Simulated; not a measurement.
# K2Te2Mn2, r2SCAN: a self-consistent calculation at fixed positions

Program: an electronic-structure code (development build), plane waves with its own PAW datasets. The cell is disordered. It was generated, and needn't be a real material.

## Input

Lengths are in Å, energies in eV and positions fractional. Keys for the starting density, mixing and convergence are left out.

```yaml
crystal:
  lattice:
    - [5.492517, 0.911362, -0.034484]
    - [-1.001732, 5.061448, -0.584648]
    - [-0.698901, -0.813846, 6.777103]
  atoms:
    - { symbol: K, position: [0.226155, 0.863777, 0.122063] }
    - { symbol: K, position: [0.713029, 0.225113, 0.935983] }
    - { symbol: Te, position: [0.500716, 0.388626, 0.511399] }
    - { symbol: Te, position: [0.188608, 0.002851, 0.669717] }
    - { symbol: Mn, position: [0.70098, 0.884057, 0.466756] }
    - { symbol: Mn, position: [0.994312, 0.434211, 0.395142] }
kpoints:
  mp_grid: { grid: [3, 4, 3], shift: [0.0, 0.0, 0.0] }
magnetization:
  spin_polarized: false
scf:
  occupations: { method: fermi_dirac }
  lower_state_search: "off"
hamiltonian:
  pseudopotentials: { kind: paw }
  xc: r2scan
basis:
  ecutwfc: 500
```

## Result

- Free energy: -24876.8932 eV per cell, -4146.1489 eV per atom (its zero depends on the PAW datasets)
- Energy extrapolated to zero smearing: -24876.7235 eV per cell
- Valence electrons: 80
- k-points at the start of the run: 19
- Spin: not polarised

Electrons near each atom are the smooth valence density's integral over a sphere (radii in Å: K 1.40, Te 1.40, Mn 1.40). The spheres may overlap, only waves up to 11 Å⁻¹ are summed, and the values aren't ionic charges.

| Atom | Electrons |
|---|---|
| K 1 | 7.85 |
| K 2 | 7.87 |
| Te 3 | 14.10 |
| Te 4 | 14.10 |
| Mn 5 | 14.00 |
| Mn 6 | 13.92 |

Long-wave Fourier components of the smooth valence density, as its integral over the cell times exp(-iG·r), in electrons:

| h k l | d, Å | Re | Im |
|---|---|---|---|
| 0 0 1 | 6.651 | -32.8 | -0.24 |
| 1 0 0 | 5.514 | 0.39 | 0.71 |
| 0 1 0 | 5.072 | 6.53 | -6.79 |
| 1 0 -1 | 4.559 | -2.63 | -0.42 |
| 0 1 -1 | 4.523 | 2.00 | -11.3 |
| 1 0 1 | 3.988 | 8.39 | -10.1 |
| 1 -1 0 | 3.845 | -2.96 | -7.79 |
| 0 1 1 | 3.674 | 11.4 | 12.5 |
| 1 1 0 | 3.630 | 2.32 | -3.21 |
| 1 1 -1 | 3.569 | 12.4 | -15.2 |
| 1 -1 1 | 3.430 | -3.26 | 4.59 |
| 0 0 2 | 3.325 | 21.1 | 3.47 |
| 1 -1 -1 | 3.236 | -23.6 | -14.7 |
| 0 1 -2 | 3.100 | -14.8 | 11.9 |

This state isn't known to be the ground state.
